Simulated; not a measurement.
# S2Na2Pd2, a composed functional: a self-consistent calculation at fixed positions

Program: an electronic-structure code (development build), plane waves with its own PAW datasets. The cell is a known structure type with other elements put in, then strained and with its atoms displaced. It was generated, and needn't be a real material.

## Input

Lengths are in Å, energies in eV and positions fractional. Keys for the starting density, mixing and convergence are left out.

```yaml
crystal:
  lattice:
    - [4.02193, 0.070294, -0.011354]
    - [0.070294, 4.25309, -0.091526]
    - [-0.018502, -0.149144, 6.531232]
  atoms:
    - { symbol: S, position: [0.239904, 0.231396, 0.203336] }
    - { symbol: S, position: [0.718798, 0.745612, 0.809738] }
    - { symbol: Na, position: [0.762631, 0.253578, 0.006139] }
    - { symbol: Na, position: [0.239257, 0.7652, 0.995166] }
    - { symbol: Pd, position: [0.251528, 0.231865, 0.648516] }
    - { symbol: Pd, position: [0.749184, 0.732996, 0.348157] }
kpoints:
  mp_grid: { grid: [5, 4, 3], shift: [0.0, 0.5, 0.0] }
magnetization:
  spin_polarized: false
scf:
  occupations: { method: fermi_dirac }
  lower_state_search: "off"
hamiltonian:
  pseudopotentials: { kind: paw }
  xc: { exchange: rpw86, correlation: pbe }
basis:
  ecutwfc: 420
```

## Result

- Free energy: -18857.8565 eV per cell, -3142.9761 eV per atom (its zero depends on the PAW datasets)
- Energy extrapolated to zero smearing: -18857.7259 eV per cell
- Valence electrons: 66
- k-points at the start of the run: 30
- Spin: not polarised

Electrons near each atom are the smooth valence density's integral over a sphere (radii in Å: S 1.32, Na 1.40, Pd 1.40). The spheres may overlap, only waves up to 11 Å⁻¹ are summed, and the values aren't ionic charges.

| Atom | Electrons |
|---|---|
| S 1 | 5.27 |
| S 2 | 5.29 |
| Na 3 | 8.84 |
| Na 4 | 8.89 |
| Pd 5 | 16.85 |
| Pd 6 | 16.85 |

Long-wave Fourier components of the smooth valence density, as its integral over the cell times exp(-iG·r), in electrons:

| h k l | d, Å | Re | Im |
|---|---|---|---|
| 0 0 1 | 6.527 | 0.72 | -0.40 |
| 0 1 0 | 4.248 | 1.02 | 0.02 |
| 1 0 0 | 4.020 | 0.37 | -0.06 |
| 0 1 -1 | 3.635 | -13.7 | -1.43 |
| 0 1 1 | 3.490 | 14.6 | 2.33 |
| 1 0 -1 | 3.430 | -14.2 | 1.29 |
| 1 0 1 | 3.416 | 16.1 | -0.39 |
| 0 0 2 | 3.263 | 1.28 | 0.11 |
| 1 1 0 | 2.970 | -14.8 | -4.40 |
| 1 -1 0 | 2.872 | 14.2 | -2.96 |
| 1 1 -1 | 2.739 | 23.9 | 0.07 |
| 1 1 1 | 2.669 | 23.4 | 0.35 |
| 1 -1 1 | 2.655 | -23.5 | 0.65 |
| 0 1 -2 | 2.645 | 23.6 | 2.09 |

This state isn't known to be the ground state.
